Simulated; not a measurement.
# Na4C2O6, LDA: a self-consistent calculation at fixed positions

Program: an electronic-structure code (development build), plane waves with its own PAW datasets. The cell matches entry 9011305 of the Crystallography Open Database, at 1.022 times its volume per atom.

## Input

Lengths are in Å, energies in eV and positions fractional. Keys for the starting density, mixing and convergence are left out.

```yaml
crystal:
  lattice:
    - [4.48078325, 2.63720632, 0.0]
    - [4.48078325, -2.63720632, 0.0]
    - [1.2421408, 0.0, -5.90970895]
  atoms:
    - { symbol: Na, position: [0.0, 0.0, 0.0] }
    - { symbol: Na, position: [0.0, 0.0, 0.5] }
    - { symbol: Na, position: [0.67125, 0.67125, 0.25216] }
    - { symbol: Na, position: [0.32875, 0.32875, 0.74784] }
    - { symbol: C, position: [0.66454, 0.66454, 0.75113] }
    - { symbol: C, position: [0.33546, 0.33546, 0.24887] }
    - { symbol: O, position: [0.3952, 0.8083, 0.71333] }
    - { symbol: O, position: [0.1917, 0.6048, 0.28667] }
    - { symbol: O, position: [0.6048, 0.1917, 0.28667] }
    - { symbol: O, position: [0.8083, 0.3952, 0.71333] }
    - { symbol: O, position: [0.78941, 0.78941, 0.82528] }
    - { symbol: O, position: [0.21059, 0.21059, 0.17472] }
kpoints:
  mp_grid: { grid: [4, 4, 3], shift: [0.0, 0.0, 0.5] }
magnetization:
  spin_polarized: false
scf:
  occupations: { method: fermi_dirac }
  lower_state_search: "off"
hamiltonian:
  pseudopotentials: { kind: paw }
  xc: lda
total_charge: 2
basis:
  ecutwfc: 420
```

## Result

- Free energy: -9695.7930 eV per cell, -807.9828 eV per atom (its zero depends on the PAW datasets)
- Energy extrapolated to zero smearing: -9695.6771 eV per cell
- Valence electrons: 78
- k-points at the start of the run: 17
- Spin: not polarised

Electrons near each atom are the smooth valence density's integral over a sphere (radii in Å: Na 1.40, C 1.06, O 0.95). The spheres may overlap, only waves up to 11 Å⁻¹ are summed, and the values aren't ionic charges.

| Atom | Electrons |
|---|---|
| Na 1 | 8.39 |
| Na 2 | 8.39 |
| Na 3 | 8.18 |
| Na 4 | 8.18 |
| C 5 | 6.06 |
| C 6 | 6.06 |
| O 7 | 5.82 |
| O 8 | 5.82 |
| O 9 | 5.82 |
| O 10 | 5.82 |
| O 11 | 5.79 |
| O 12 | 5.79 |

Long-wave Fourier components of the smooth valence density, as its integral over the cell times exp(-iG·r), in electrons:

| h k l | d, Å | Re | Im |
|---|---|---|---|
| 0 0 1 | 5.910 | -0.18 | 0.00 |
| 0 1 0 | 4.520 | 3.27 | 0.00 |
| 1 0 0 | 4.520 | 3.27 | 0.00 |
| 1 1 0 | 4.385 | 1.08 | 0.00 |
| 1 1 1 | 3.929 | 1.46 | 0.00 |
| 0 1 1 | 3.789 | -1.01 | 0.00 |
| 1 0 1 | 3.789 | -1.01 | 0.00 |
| 0 1 -1 | 3.420 | 4.83 | 0.00 |
| 1 0 -1 | 3.420 | 4.83 | 0.00 |
| 1 1 -1 | 3.219 | -10.4 | 0.00 |
| 0 0 2 | 2.955 | -24.6 | 0.00 |
| 1 1 2 | 2.724 | 11.6 | 0.00 |
| 1 -1 0 | 2.637 | 22.8 | 0.00 |
| 0 1 2 | 2.603 | 16.7 | 0.00 |

This state isn't known to be the ground state.
